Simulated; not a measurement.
# AuLa, PBE: a self-consistent calculation at fixed positions

Program: an electronic-structure code (development build), plane waves with its own PAW datasets. The cell is a known structure type with other elements put in, at an estimated volume. It was generated, and needn't be a real material.

## Input

Lengths are in Å, energies in eV and positions fractional. Keys for the starting density, mixing and convergence are left out.

```yaml
crystal:
  lattice:
    - [0.0, 2.853429, 2.853429]
    - [2.853429, 0.0, 2.853429]
    - [2.853429, 2.853429, 0.0]
  atoms:
    - { symbol: Au, position: [0.5, 0.5, 0.5] }
    - { symbol: La, position: [0.0, 0.0, 0.0] }
kpoints:
  mp_grid: { grid: [6, 6, 6], shift: [0.0, 0.0, 0.0] }
magnetization:
  spin_polarized: false
scf:
  occupations: { method: fermi_dirac }
  lower_state_search: "off"
hamiltonian:
  pseudopotentials: { kind: paw }
  xc: pbe
basis:
  ecutwfc: 420
```

## Result

- Free energy: -19399.8922 eV per cell, -9699.9461 eV per atom (its zero depends on the PAW datasets)
- Energy extrapolated to zero smearing: -19399.8565 eV per cell
- Valence electrons: 30
- k-points at the start of the run: 16
- Spin: not polarised

Electrons near each atom are the smooth valence density's integral over a sphere (radii in Å: Au 1.40, La 1.40). The spheres may overlap, only waves up to 11 Å⁻¹ are summed, and the values aren't ionic charges.

| Atom | Electrons |
|---|---|
| Au 1 | 18.15 |
| La 2 | 8.46 |

Long-wave Fourier components of the smooth valence density, as its integral over the cell times exp(-iG·r), in electrons:

| h k l | d, Å | Re | Im |
|---|---|---|---|
| 1 1 1 | 3.295 | -7.96 | 0.00 |
| 0 0 1 | 3.295 | -7.96 | 0.00 |
| 0 1 0 | 3.295 | -7.96 | 0.00 |
| 1 0 0 | 3.295 | -7.96 | 0.00 |
| 0 1 1 | 2.853 | 14.8 | 0.00 |
| 1 0 1 | 2.853 | 14.8 | 0.00 |
| 1 1 0 | 2.853 | 14.8 | 0.00 |
| 1 1 2 | 2.018 | 8.55 | 0.00 |
| 1 2 1 | 2.018 | 8.55 | 0.00 |
| 1 -1 0 | 2.018 | 8.55 | 0.00 |
| 2 1 1 | 2.018 | 8.55 | 0.00 |
| 0 1 -1 | 2.018 | 8.55 | 0.00 |
| 1 0 -1 | 2.018 | 8.55 | 0.00 |
| 2 2 1 | 1.721 | -4.56 | 0.00 |

This state isn't known to be the ground state.
